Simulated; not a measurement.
# Hg2F4, r2SCAN: a self-consistent calculation at fixed positions

Program: an electronic-structure code (development build), plane waves with its own PAW datasets. The cell is disordered. It was generated, and needn't be a real material.

## Input

Lengths are in Å, energies in eV and positions fractional. Keys for the starting density, mixing and convergence are left out.

```yaml
crystal:
  lattice:
    - [4.612652, 0.12231, 0.552941]
    - [-0.660233, 4.65151, -0.406261]
    - [-0.250022, 0.282793, 4.236148]
  atoms:
    - { symbol: Hg, position: [0.940655, 0.166504, 0.801859] }
    - { symbol: Hg, position: [0.457107, 0.531931, 0.507302] }
    - { symbol: F, position: [0.127508, 0.681143, 0.057106] }
    - { symbol: F, position: [0.42161, 0.994793, 0.916329] }
    - { symbol: F, position: [0.968598, 0.67069, 0.565853] }
    - { symbol: F, position: [0.708624, 0.689537, 0.003481] }
kpoints:
  mp_grid: { grid: [4, 4, 4], shift: [0.5, 0.5, 0.5] }
magnetization:
  spin_polarized: false
scf:
  occupations: { method: fermi_dirac, width: 0.0172 }
  lower_state_search: "off"
hamiltonian:
  pseudopotentials: { kind: paw }
  xc: r2scan
basis:
  ecutwfc: 500
```

## Result

- Free energy: -30886.5678 eV per cell, -5147.7613 eV per atom (its zero depends on the PAW datasets)
- Energy extrapolated to zero smearing: -30886.5676 eV per cell
- Valence electrons: 68
- k-points at the start of the run: 32
- Spin: not polarised

Electrons near each atom are the smooth valence density's integral over a sphere (radii in Å: Hg 1.40, F 0.96). The spheres may overlap, only waves up to 11 Å⁻¹ are summed, and the values aren't ionic charges.

| Atom | Electrons |
|---|---|
| Hg 1 | 18.23 |
| Hg 2 | 18.21 |
| F 3 | 6.57 |
| F 4 | 6.58 |
| F 5 | 6.64 |
| F 6 | 6.61 |

Long-wave Fourier components of the smooth valence density, as its integral over the cell times exp(-iG·r), in electrons:

| h k l | d, Å | Re | Im |
|---|---|---|---|
| 0 1 0 | 4.680 | -9.48 | 6.84 |
| 1 0 0 | 4.603 | 2.91 | 1.33 |
| 0 0 1 | 4.245 | 1.30 | 18.7 |
| 1 -1 0 | 3.504 | 7.80 | 9.13 |
| 1 0 1 | 3.220 | 4.55 | 12.8 |
| 0 1 -1 | 3.151 | 7.31 | -8.73 |
| 0 1 1 | 3.137 | 28.1 | 7.55 |
| 1 1 0 | 3.097 | 11.9 | -3.68 |
| 1 0 -1 | 3.030 | 13.4 | -5.76 |
| 1 -1 1 | 2.771 | -20.5 | -0.43 |
| 1 -1 -1 | 2.639 | -3.13 | -1.87 |
| 1 1 1 | 2.549 | -3.51 | -2.63 |
| 1 1 -1 | 2.458 | -18.1 | -11.2 |
| 0 2 0 | 2.340 | -0.04 | -22.5 |

This state isn't known to be the ground state.
